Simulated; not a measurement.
# K2O2Ni, r2SCAN0: a self-consistent calculation at fixed positions

Program: an electronic-structure code (development build), plane waves with its own PAW datasets. The cell is a known structure type with other elements put in, then strained and with its atoms displaced. It was generated, and needn't be a real material.

## Input

Lengths are in Å, energies in eV and positions fractional. Keys for the starting density, mixing and convergence are left out.

```yaml
crystal:
  lattice:
    - [-0.033786, 4.01161, -0.004254]
    - [3.996458, -0.033786, -0.025689]
    - [2.021868, 1.995624, -6.529909]
  atoms:
    - { symbol: K, position: [0.325898, 0.363947, 0.305921] }
    - { symbol: K, position: [0.641958, 0.651195, 0.703271] }
    - { symbol: O, position: [0.099542, 0.130661, 0.753115] }
    - { symbol: O, position: [0.8508, 0.91525, 0.255188] }
    - { symbol: Ni, position: [0.029816, 0.991802, 0.991659], spin: 2.0 }
kpoints:
  mp_grid: { grid: [3, 3, 2], shift: [0, 0, 0] }
magnetization:
  spin_polarized: true
scf:
  occupations: { method: fermi_dirac }
hamiltonian:
  pseudopotentials: { kind: paw }
  xc: r2scan0
basis:
  ecutwfc: 500
```

## Result

The hybrid ran on the mesh above. Its free energy and density were then corrected to a 5×5×3 mesh, by adding the change that an r2SCAN run showed between the two meshes.

- Free energy: -10064.9761 eV per cell, -2012.9952 eV per atom (its zero depends on the PAW datasets)
- Valence electrons: 48
- k-points at the start of the run: 10
- Spin: collinear
- Total spin moment of the cell: about 2.0 μB

Electrons near each atom are the smooth valence density's integral over a sphere (radii in Å: K 1.40, O 0.95, Ni 1.38). The spheres may overlap, only waves up to 11 Å⁻¹ are summed, and the values aren't ionic charges. The spin moments are the program's own, from other spheres that don't overlap.

| Atom | Electrons | Spin moment, μB |
|---|---|---|
| K 1 | 7.84 | 0.00 |
| K 2 | 7.84 | 0.00 |
| O 3 | 5.83 | 0.26 |
| O 4 | 5.66 | 0.24 |
| Ni 5 | 18.93 | 1.40 |

Long-wave Fourier components of the smooth valence density, as its integral over the cell times exp(-iG·r), in electrons:

| h k l | d, Å | Re | Im |
|---|---|---|---|
| 0 0 1 | 6.514 | 11.7 | 0.95 |
| 1 0 1 | 3.836 | 14.4 | -1.61 |
| 0 1 1 | 3.834 | 14.5 | 0.94 |
| 1 0 0 | 3.831 | 15.3 | -2.27 |
| 0 1 0 | 3.807 | 15.3 | -0.04 |
| 0 0 2 | 3.257 | -4.53 | 2.52 |
| 0 1 2 | 2.959 | 15.8 | 2.47 |
| 1 0 2 | 2.950 | 16.2 | -1.38 |
| 1 0 -1 | 2.943 | 16.2 | -3.09 |
| 0 1 -1 | 2.922 | 16.9 | 0.48 |
| 1 -1 0 | 2.855 | 30.5 | 0.92 |
| 1 1 1 | 2.807 | 31.0 | -0.97 |
| 1 -1 -1 | 2.622 | 7.54 | -4.55 |
| 1 -1 1 | 2.608 | 10.9 | -2.34 |

This state isn't known to be the ground state.
